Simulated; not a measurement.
# C, HSE06: a self-consistent calculation at fixed positions

Program: an electronic-structure code (development build), plane waves with its own PAW datasets. The system is an isolated atom, molecule or cluster in a periodic box.

## Input

Lengths are in Å, energies in eV and positions fractional. Keys for the starting density, mixing and convergence are left out.

```yaml
crystal:
  lattice:
    - [8.273185, 0.0, 0.0]
    - [0.0, 8.260829, 0.0]
    - [0.0, 0.0, 7.534265]
  atoms:
    - { symbol: C, position: [0.5, 0.5, 0.5], spin: 2.0 }
kpoints:
  mp_grid: { grid: [1, 1, 1], shift: [0, 0, 0] }
magnetization:
  spin_polarized: true
scf:
  occupations: { method: gaussian, width: 0.0157 }
hamiltonian:
  pseudopotentials: { kind: paw }
  xc: hse06
basis:
  ecutwfc: 420
```

## Result

- Free energy: -243.2444 eV per cell, -243.2444 eV per atom (its zero depends on the PAW datasets)
- Valence electrons: 4
- Spin: collinear
- Total spin moment of the cell: about 2.0 μB

Electrons near each atom are the smooth valence density's integral over a sphere (radii in Å: C 1.06). The spheres may overlap, only waves up to 11 Å⁻¹ are summed, and the values aren't ionic charges. The spin moments are the program's own, from other spheres that don't overlap.

| Atom | Electrons | Spin moment, μB |
|---|---|---|
| C 1 | 2.90 | 2.00 |

Long-wave Fourier components of the smooth valence density, as its integral over the cell times exp(-iG·r), in electrons:

| h k l | d, Å | Re | Im |
|---|---|---|---|
| 1 0 0 | 8.273 | -3.63 | 0.00 |
| 0 1 0 | 8.261 | -3.65 | 0.00 |
| 0 0 1 | 7.534 | -3.62 | 0.00 |
| 1 1 0 | 5.846 | 3.28 | 0.00 |
| 1 -1 0 | 5.846 | 3.35 | 0.00 |
| 1 0 1 | 5.571 | 3.24 | 0.00 |
| 1 0 -1 | 5.571 | 3.35 | 0.00 |
| 0 1 1 | 5.567 | 3.39 | 0.00 |
| 0 1 -1 | 5.567 | 3.22 | 0.00 |
| 1 1 1 | 4.619 | -3.02 | 0.00 |
| 1 1 -1 | 4.619 | -2.96 | 0.00 |
| 1 -1 1 | 4.619 | -2.92 | 0.00 |
| 1 -1 -1 | 4.619 | -3.18 | 0.00 |
| 2 0 0 | 4.137 | 2.75 | 0.00 |

This state isn't known to be the ground state.
